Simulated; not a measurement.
# PHf, PBEsol: a self-consistent calculation at fixed positions

Program: an electronic-structure code (development build), plane waves with its own PAW datasets. The cell is a crystal's, with a point defect. It was generated, and needn't be a real material.

## Input

Lengths are in Å, energies in eV and positions fractional. Keys for the starting density, mixing and convergence are left out.

```yaml
crystal:
  lattice:
    - [1.876459, 3.35312, 0.058763]
    - [-1.89795, 3.365528, 0.092483]
    - [-0.054677, 0.14159, 5.93692]
  atoms:
    - { symbol: P, position: [0.34158, 0.363254, 0.209654] }
    - { symbol: Hf, position: [0.013713, 0.982914, 0.014818] }
kpoints:
  mp_grid: { grid: [6, 6, 3], shift: [0.5, 0.0, 0.0] }
magnetization:
  spin_polarized: false
scf:
  occupations: { method: fermi_dirac }
  lower_state_search: "off"
hamiltonian:
  pseudopotentials: { kind: paw }
  xc: pbesol
basis:
  ecutwfc: 420
```

## Result

- Free energy: -16337.0995 eV per cell, -8168.5497 eV per atom (its zero depends on the PAW datasets)
- Energy extrapolated to zero smearing: -16337.0453 eV per cell
- Valence electrons: 31
- k-points at the start of the run: 54
- Spin: not polarised

Electrons near each atom are the smooth valence density's integral over a sphere (radii in Å: P 1.39, Hf 1.40). The spheres may overlap, only waves up to 11 Å⁻¹ are summed, and the values aren't ionic charges.

| Atom | Electrons |
|---|---|
| P 1 | 4.70 |
| Hf 2 | 23.98 |

Long-wave Fourier components of the smooth valence density, as the integral over the cell of the density times exp(-iG·r), in electrons:

| h k l | d, Å | Re | Im |
|---|---|---|---|
| 0 0 1 | 5.931 | 23.8 | -6.07 |
| 1 1 0 | 3.357 | 17.8 | 2.58 |
| 0 1 0 | 3.298 | 16.7 | 0.36 |
| 1 0 0 | 3.281 | 17.0 | -3.36 |
| 1 1 1 | 2.981 | 18.7 | -0.35 |
| 0 0 2 | 2.966 | 15.7 | -4.28 |
| 0 1 1 | 2.930 | 15.5 | 0.84 |
| 1 0 1 | 2.880 | 15.0 | -2.67 |
| 1 1 -1 | 2.865 | 15.1 | 2.09 |
| 1 0 -1 | 2.863 | 17.8 | -1.05 |
| 0 1 -1 | 2.837 | 17.0 | 2.05 |
| 1 1 2 | 2.275 | 14.5 | -2.79 |
| 0 1 2 | 2.249 | 13.9 | -0.39 |
| 1 0 2 | 2.208 | 13.0 | -3.02 |

This state isn't known to be the ground state.
